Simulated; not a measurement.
# Ni3O6H6, BLYP +U: a self-consistent calculation at fixed positions

Program: an electronic-structure code (development build), plane waves with its own PAW datasets. The cell is a slab in vacuum. It was generated, and needn't be a real material.

## Input

Lengths are in Å, energies in eV and positions fractional. Keys for the starting density, mixing and convergence are left out.

```yaml
crystal:
  lattice:
    - [3.144714, 0.0, 0.0]
    - [-0.150366, -4.40276, 0.0]
    - [0.0, 0.0, 20.163919]
  atoms:
    - { symbol: Ni, position: [0.254446, 0.001973, 0.066066] }
    - { symbol: Ni, position: [0.756847, 0.012478, 0.200513] }
    - { symbol: Ni, position: [0.268632, 0.015841, 0.333052] }
    - { symbol: O, position: [0.755157, 0.220327, 0.020996] }
    - { symbol: O, position: [0.256988, 0.221525, 0.155629] }
    - { symbol: O, position: [0.764134, 0.227552, 0.286767] }
    - { symbol: O, position: [0.766611, 0.792312, 0.112048] }
    - { symbol: O, position: [0.262865, 0.79974, 0.24371] }
    - { symbol: O, position: [0.77034, 0.804915, 0.37586] }
    - { symbol: H, position: [0.761518, 0.45374, 0.023822] }
    - { symbol: H, position: [0.259271, 0.462853, 0.155055] }
    - { symbol: H, position: [0.768474, 0.469649, 0.287664] }
    - { symbol: H, position: [0.760025, 0.550879, 0.111017] }
    - { symbol: H, position: [0.272116, 0.549278, 0.243789] }
    - { symbol: H, position: [0.781381, 0.566312, 0.377162] }
kpoints:
  mp_grid: { grid: [6, 4, 1], shift: [0.5, 0.5, 0.0] }
magnetization:
  spin_polarized: false
scf:
  occupations: { method: fermi_dirac }
  lower_state_search: "off"
hamiltonian:
  pseudopotentials: { kind: paw }
  xc: blyp
  hubbard:
    projectors: all-electron-ortho-atomic
    sites: [{ species: Ni, l: d, u_eff: 3.81 }]
basis:
  ecutwfc: 420
```

## Result

- Free energy: -21045.8085 eV per cell, -1403.0539 eV per atom (its zero depends on the PAW datasets)
- Energy extrapolated to zero smearing: -21045.7123 eV per cell
- Valence electrons: 96
- k-points at the start of the run: 12
- Spin: not polarised

Electrons near each atom are the smooth valence density's integral over a sphere (radii in Å: Ni 1.38, O 0.95, H 0.66). The spheres may overlap, only waves up to 11 Å⁻¹ are summed, and the values aren't ionic charges.

| Atom | Electrons |
|---|---|
| Ni 1 | 17.66 |
| Ni 2 | 18.01 |
| Ni 3 | 17.72 |
| O 4 | 5.71 |
| O 5 | 5.79 |
| O 6 | 5.78 |
| O 7 | 5.77 |
| O 8 | 5.76 |
| O 9 | 5.71 |
| H 10 | 0.91 |
| H 11 | 0.86 |
| H 12 | 0.84 |
| H 13 | 0.85 |
| H 14 | 0.79 |
| H 15 | 0.86 |

Eigenvalues of the Hubbard occupation matrices (for one spin):

- Ni 1 3d: 0.33 0.96 0.99 0.99 1.00
- Ni 2 3d: 0.42 0.83 0.99 0.99 0.99
- Ni 3 3d: 0.33 0.96 0.99 0.99 1.00

Long-wave Fourier components of the smooth valence density, as its integral over the cell times exp(-iG·r), in electrons:

| h k l | d, Å | Re | Im |
|---|---|---|---|
| 0 0 1 | 20.164 | 22.7 | -69.4 |
| 0 0 2 | 10.082 | -18.7 | -13.4 |
| 0 0 3 | 6.721 | 12.8 | -8.51 |
| 0 0 4 | 5.041 | -5.50 | -19.2 |
| 0 1 0 | 4.403 | 49.9 | -3.26 |
| 0 1 1 | 4.301 | 10.8 | -43.2 |
| 0 1 -1 | 4.301 | 11.9 | 30.2 |
| 0 1 2 | 4.035 | -13.3 | -7.91 |
| 0 1 -2 | 4.035 | -7.13 | 5.70 |
| 0 0 5 | 4.033 | 0.38 | -0.25 |
| 0 1 3 | 3.683 | 12.3 | -8.99 |
| 0 1 -3 | 3.683 | 3.63 | 2.41 |
| 0 0 6 | 3.361 | 6.72 | -20.3 |
| 0 1 4 | 3.316 | -6.90 | -20.7 |

This state isn't known to be the ground state.
